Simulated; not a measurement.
# Li3TbHg2, r2SCAN: a self-consistent calculation at fixed positions

Program: an electronic-structure code (development build), plane waves with its own PAW datasets. The cell is a known structure type with other elements put in, then strained and with its atoms displaced. It was generated, and needn't be a real material.

## Input

Lengths are in Å, energies in eV and positions fractional. Keys for the starting density, mixing and convergence are left out.

```yaml
crystal:
  lattice:
    - [4.454463, 0.013864, 0.013621]
    - [-2.215225, 3.781999, 0.008628]
    - [0.021564, 0.028223, 7.132628]
  atoms:
    - { symbol: Li, position: [0.341253, 0.666349, 0.664631] }
    - { symbol: Li, position: [0.653372, 0.329811, 0.352789] }
    - { symbol: Li, position: [0.995767, 0.01741, 0.494409] }
    - { symbol: Tb, position: [0.052067, 0.993685, 0.994538] }
    - { symbol: Hg, position: [0.294479, 0.671985, 0.260293] }
    - { symbol: Hg, position: [0.673921, 0.328685, 0.784856] }
kpoints:
  mp_grid: { grid: [5, 5, 3], shift: [0.5, 0.0, 0.5] }
magnetization:
  spin_polarized: false
scf:
  occupations: { method: fermi_dirac }
  lower_state_search: standard
hamiltonian:
  pseudopotentials: { kind: paw }
  xc: r2scan
basis:
  ecutwfc: 500
```

## Result

- Free energy: -38223.9425 eV per cell, -6370.6571 eV per atom (its zero depends on the PAW datasets)
- Energy extrapolated to zero smearing: -38223.8275 eV per cell
- Valence electrons: 68
- k-points at the start of the run: 38
- Spin: not polarised

Electrons near each atom are the smooth valence density's integral over a sphere (radii in Å: Li 1.40, Tb 1.40, Hg 1.40). The spheres may overlap, only waves up to 11 Å⁻¹ are summed, and the values aren't ionic charges.

| Atom | Electrons |
|---|---|
| Li 1 | 2.80 |
| Li 2 | 2.84 |
| Li 3 | 2.62 |
| Tb 4 | 16.80 |
| Hg 5 | 18.72 |
| Hg 6 | 18.76 |

Long-wave Fourier components of the smooth valence density, as its integral over the cell times exp(-iG·r), in electrons:

| h k l | d, Å | Re | Im |
|---|---|---|---|
| 0 0 1 | 7.132 | 14.2 | 0.25 |
| 1 0 0 | 3.850 | 1.68 | -5.46 |
| 1 -1 0 | 3.830 | -6.17 | -6.56 |
| 0 1 0 | 3.789 | -0.44 | 0.30 |
| 0 0 2 | 3.566 | -13.5 | 9.08 |
| 1 0 1 | 3.401 | -12.2 | -2.80 |
| 1 -1 1 | 3.376 | 27.4 | -5.07 |
| 1 0 -1 | 3.375 | 32.1 | 1.39 |
| 1 -1 -1 | 3.372 | -8.03 | -10.2 |
| 0 1 1 | 3.357 | 31.4 | -2.16 |
| 0 1 -1 | 3.335 | -10.2 | -2.85 |
| 1 0 2 | 2.629 | 14.6 | -3.20 |
| 1 -1 2 | 2.611 | 31.1 | -6.05 |
| 1 -1 -2 | 2.608 | 19.3 | -0.27 |

This state isn't known to be the ground state.
